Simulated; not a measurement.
# S4Tb2Rb2, LDA +U with spin-orbit coupling: a self-consistent calculation at fixed positions

Program: an electronic-structure code (development build), plane waves with its own PAW datasets. The cell is a known structure type with other elements put in, at an estimated volume. It was generated, and needn't be a real material.

## Input

Lengths are in Å, energies in eV and positions fractional. Keys for the starting density, mixing and convergence are left out.

```yaml
crystal:
  lattice:
    - [2.061627, 3.570836, 0.0]
    - [-4.123254, 7.141672, 0.0]
    - [0.0, -2.380557, 7.696963]
  atoms:
    - { symbol: S, position: [0.23272, 0.11636, 0.69816] }
    - { symbol: S, position: [0.23272, 0.61636, 0.69816] }
    - { symbol: S, position: [0.76728, 0.38364, 0.30184] }
    - { symbol: S, position: [0.76728, 0.88364, 0.30184] }
    - { symbol: Tb, position: [0.5, 0.25, 0.5], spin: 6, spin_axis: [0.0, -0.29548, 0.95535] }
    - { symbol: Tb, position: [0.5, 0.75, 0.5], spin: -6, spin_axis: [0.0, -0.29548, 0.95535] }
    - { symbol: Rb, position: [0.0, 0.0, 0.0] }
    - { symbol: Rb, position: [0.0, 0.5, 0.0] }
kpoints:
  mp_grid: { grid: [5, 3, 3], shift: [0.5, 0.5, 0.0] }
magnetization:
  noncollinear: true
  spin_orbit: true
scf:
  occupations: { method: fermi_dirac, width: 0.0358 }
hamiltonian:
  pseudopotentials: { kind: paw_fr }
  xc: lda
  hubbard:
    projectors: all-electron-ortho-atomic
    sites: [{ species: Tb, l: f, u_eff: 4.24 }]
basis:
  ecutwfc: 420
```

## Result

- Free energy: -29323.5117 eV per cell, -3665.4390 eV per atom (its zero depends on the PAW datasets)
- Energy extrapolated to zero smearing: -29323.5117 eV per cell
- Valence electrons: 80
- k-points at the start of the run: 23
- Spin: spinor wavefunctions
- Total spin moment of the cell: about (0.0, 0.0, 0.0) μB

Electrons near each atom are the smooth valence density's integral over a sphere (radii in Å: S 1.32, Tb 1.40, Rb 1.40). The spheres may overlap, only waves up to 11 Å⁻¹ are summed, and the values aren't ionic charges. The spin moments are the program's own, under a smooth weight round each atom that overlaps its neighbours', so an atom can show some of a neighbour's spin and they needn't add up to the total.

| Atom | Electrons | Spin moment (x, y, z), μB |
|---|---|---|
| S 1 | 5.31 | 0.00, 0.00, 0.00 |
| S 2 | 5.31 | 0.00, 0.00, 0.00 |
| S 3 | 5.31 | 0.00, 0.00, 0.00 |
| S 4 | 5.31 | 0.00, 0.00, 0.00 |
| Tb 5 | 16.60 | 0.01, -4.72, 3.19 |
| Tb 6 | 16.60 | -0.01, 4.72, -3.19 |
| Rb 7 | 7.46 | 0.00, 0.00, 0.00 |
| Rb 8 | 7.46 | 0.00, 0.00, 0.00 |

Eigenvalues of the Hubbard occupation matrices (spin and orbital together):

- Tb 5 4f: 0.00 0.00 0.01 0.01 0.02 0.02 1.00 1.00 1.00 1.00 1.00 1.00 1.00 1.00
- Tb 6 4f: 0.00 0.00 0.01 0.01 0.02 0.02 1.00 1.00 1.00 1.00 1.00 1.00 1.00 1.00

Long-wave Fourier components of the smooth valence density, as its integral over the cell times exp(-iG·r), in electrons:

| h k l | d, Å | Re | Im |
|---|---|---|---|
| 0 0 1 | 7.697 | -25.8 | 0.00 |
| 0 0 2 | 3.849 | 25.7 | 0.00 |
| 0 2 0 | 3.529 | -14.0 | 0.00 |
| 1 0 0 | 3.529 | -14.0 | 0.00 |
| 1 2 -1 | 3.529 | -14.0 | 0.00 |
| 0 2 -1 | 3.411 | 22.0 | 0.00 |
| 1 0 -1 | 3.411 | 22.0 | 0.00 |
| 1 2 0 | 3.411 | 22.0 | 0.00 |
| 0 2 1 | 3.037 | 41.5 | 0.00 |
| 1 0 1 | 3.037 | 41.5 | 0.00 |
| 1 2 -2 | 3.037 | 41.5 | 0.00 |
| 0 2 -2 | 2.825 | -9.26 | 0.00 |
| 1 0 -2 | 2.825 | -9.26 | 0.00 |
| 1 2 1 | 2.825 | -9.26 | 0.00 |

This state isn't known to be the ground state. An open f shell has many self-consistent states, and a run often ends in a higher one.
